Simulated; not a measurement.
# Tl4S4, PBE: a self-consistent calculation at fixed positions

Program: an electronic-structure code (development build), plane waves with its own PAW datasets. The cell is strained, with displaced atoms. It was generated, and needn't be a real material.

## Input

Lengths are in Å, energies in eV and positions fractional. Keys for the starting density, mixing and convergence are left out.

```yaml
crystal:
  lattice:
    - [-3.816122, 3.751506, 3.32876]
    - [3.781384, -3.748891, 3.285991]
    - [3.84005, 3.772819, -3.325766]
  atoms:
    - { symbol: Tl, position: [0.765769, 0.264958, 0.50465] }
    - { symbol: Tl, position: [0.257883, 0.738625, 0.507718] }
    - { symbol: Tl, position: [0.239915, 0.243825, 0.007498] }
    - { symbol: Tl, position: [0.748314, 0.750949, 0.995798] }
    - { symbol: S, position: [0.687469, 0.204801, 0.865137] }
    - { symbol: S, position: [0.214796, 0.350492, 0.516252] }
    - { symbol: S, position: [0.33116, 0.818962, 0.145899] }
    - { symbol: S, position: [0.805735, 0.669096, 0.478108] }
kpoints:
  mp_grid: { grid: [4, 4, 4], shift: [0.5, 0.5, 0.5] }
magnetization:
  spin_polarized: false
scf:
  occupations: { method: fermi_dirac, width: 0.1356 }
  lower_state_search: "off"
hamiltonian:
  pseudopotentials: { kind: paw }
  xc: pbe
total_charge: 2
basis:
  ecutwfc: 420
```

## Result

- Free energy: -49401.2706 eV per cell, -6175.1588 eV per atom (its zero depends on the PAW datasets)
- Energy extrapolated to zero smearing: -49401.1338 eV per cell
- Valence electrons: 74
- k-points at the start of the run: 32
- Spin: not polarised

Electrons near each atom are the smooth valence density's integral over a sphere (radii in Å: Tl 1.40, S 1.32). The spheres may overlap, only waves up to 11 Å⁻¹ are summed, and the values aren't ionic charges.

| Atom | Electrons |
|---|---|
| Tl 1 | 11.26 |
| Tl 2 | 11.31 |
| Tl 3 | 11.03 |
| Tl 4 | 11.03 |
| S 5 | 5.04 |
| S 6 | 5.17 |
| S 7 | 5.05 |
| S 8 | 5.08 |

Long-wave Fourier components of the smooth valence density, as its integral over the cell times exp(-iG·r), in electrons:

| h k l | d, Å | Re | Im |
|---|---|---|---|
| 0 0 1 | 5.371 | -3.28 | 0.22 |
| 1 -1 0 | 5.338 | -3.04 | 1.54 |
| 1 0 -1 | 5.021 | 0.80 | 0.28 |
| 1 0 0 | 4.970 | -0.35 | 0.05 |
| 0 1 0 | 4.970 | -2.86 | 0.09 |
| 0 1 -1 | 4.966 | 2.43 | -0.05 |
| 1 -1 -1 | 3.811 | 25.0 | -0.06 |
| 1 -1 1 | 3.762 | 24.4 | -1.52 |
| 1 1 -1 | 3.307 | -18.2 | -1.71 |
| 1 0 -2 | 3.041 | 9.75 | -0.14 |
| 2 -1 -1 | 3.029 | -6.13 | 0.54 |
| 0 1 1 | 3.019 | 9.05 | -0.73 |
| 0 1 -2 | 3.016 | -6.90 | 0.15 |
| 1 0 1 | 3.006 | -6.23 | 0.53 |

This state isn't known to be the ground state.
